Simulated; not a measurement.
# Ga2CdS4, PBE: a self-consistent calculation at fixed positions

Program: an electronic-structure code (development build), plane waves with its own PAW datasets. The cell is strained, with displaced atoms. It was generated, and needn't be a real material.

## Input

Lengths are in Å, energies in eV and positions fractional. Keys for the starting density, mixing and convergence are left out.

```yaml
crystal:
  lattice:
    - [0.114518, 5.442225, 0.061526]
    - [5.575352, 0.114518, -0.091526]
    - [2.927614, 2.722793, -5.212081]
  atoms:
    - { symbol: Ga, position: [0.502756, 0.522072, 0.98773] }
    - { symbol: Ga, position: [0.752827, 0.27071, 0.487643] }
    - { symbol: Cd, position: [0.984351, 0.011725, 0.017659] }
    - { symbol: S, position: [0.388654, 0.409939, 0.718219] }
    - { symbol: S, position: [0.571993, 0.12512, 0.282822] }
    - { symbol: S, position: [0.857488, 0.877291, 0.725445] }
    - { symbol: S, position: [0.127564, 0.572737, 0.31852] }
kpoints:
  mp_grid: { grid: [4, 4, 4], shift: [0.0, 0.5, 0.0] }
magnetization:
  spin_polarized: false
scf:
  occupations: { method: fermi_dirac }
  lower_state_search: "off"
hamiltonian:
  pseudopotentials: { kind: paw }
  xc: pbe
basis:
  ecutwfc: 420
```

## Result

- Free energy: -19433.1505 eV per cell, -2776.1644 eV per atom (its zero depends on the PAW datasets)
- Energy extrapolated to zero smearing: -19433.1505 eV per cell
- Valence electrons: 70
- k-points at the start of the run: 32
- Spin: not polarised

Electrons near each atom are the smooth valence density's integral over a sphere (radii in Å: Ga 1.40, Cd 1.40, S 1.32). The spheres may overlap, only waves up to 11 Å⁻¹ are summed, and the values aren't ionic charges.

| Atom | Electrons |
|---|---|
| Ga 1 | 12.19 |
| Ga 2 | 12.39 |
| Cd 3 | 18.72 |
| S 4 | 5.34 |
| S 5 | 5.36 |
| S 6 | 5.40 |
| S 7 | 5.36 |

Long-wave Fourier components of the smooth valence density, as the integral over the cell of the density times exp(-iG·r), in electrons:

| h k l | d, Å | Re | Im |
|---|---|---|---|
| 0 0 1 | 5.194 | 12.5 | -1.51 |
| 0 1 1 | 4.977 | 5.49 | 8.36 |
| 1 0 0 | 4.864 | 4.47 | 12.1 |
| 0 1 0 | 4.842 | 3.13 | -11.0 |
| 1 0 1 | 4.773 | 4.68 | -10.2 |
| 1 1 1 | 3.975 | 15.6 | -1.94 |
| 1 -1 0 | 3.811 | 15.4 | 3.66 |
| 1 1 2 | 3.167 | 31.9 | -13.7 |
| 1 1 0 | 3.147 | 30.9 | 8.63 |
| 1 -1 -1 | 3.131 | 33.1 | -6.36 |
| 1 -1 1 | 3.018 | 31.1 | 14.0 |
| 0 1 2 | 2.985 | 4.07 | -13.2 |
| 1 0 -1 | 2.952 | 4.06 | -4.88 |
| 0 1 -1 | 2.898 | 8.21 | 10.8 |

This state isn't known to be the ground state.
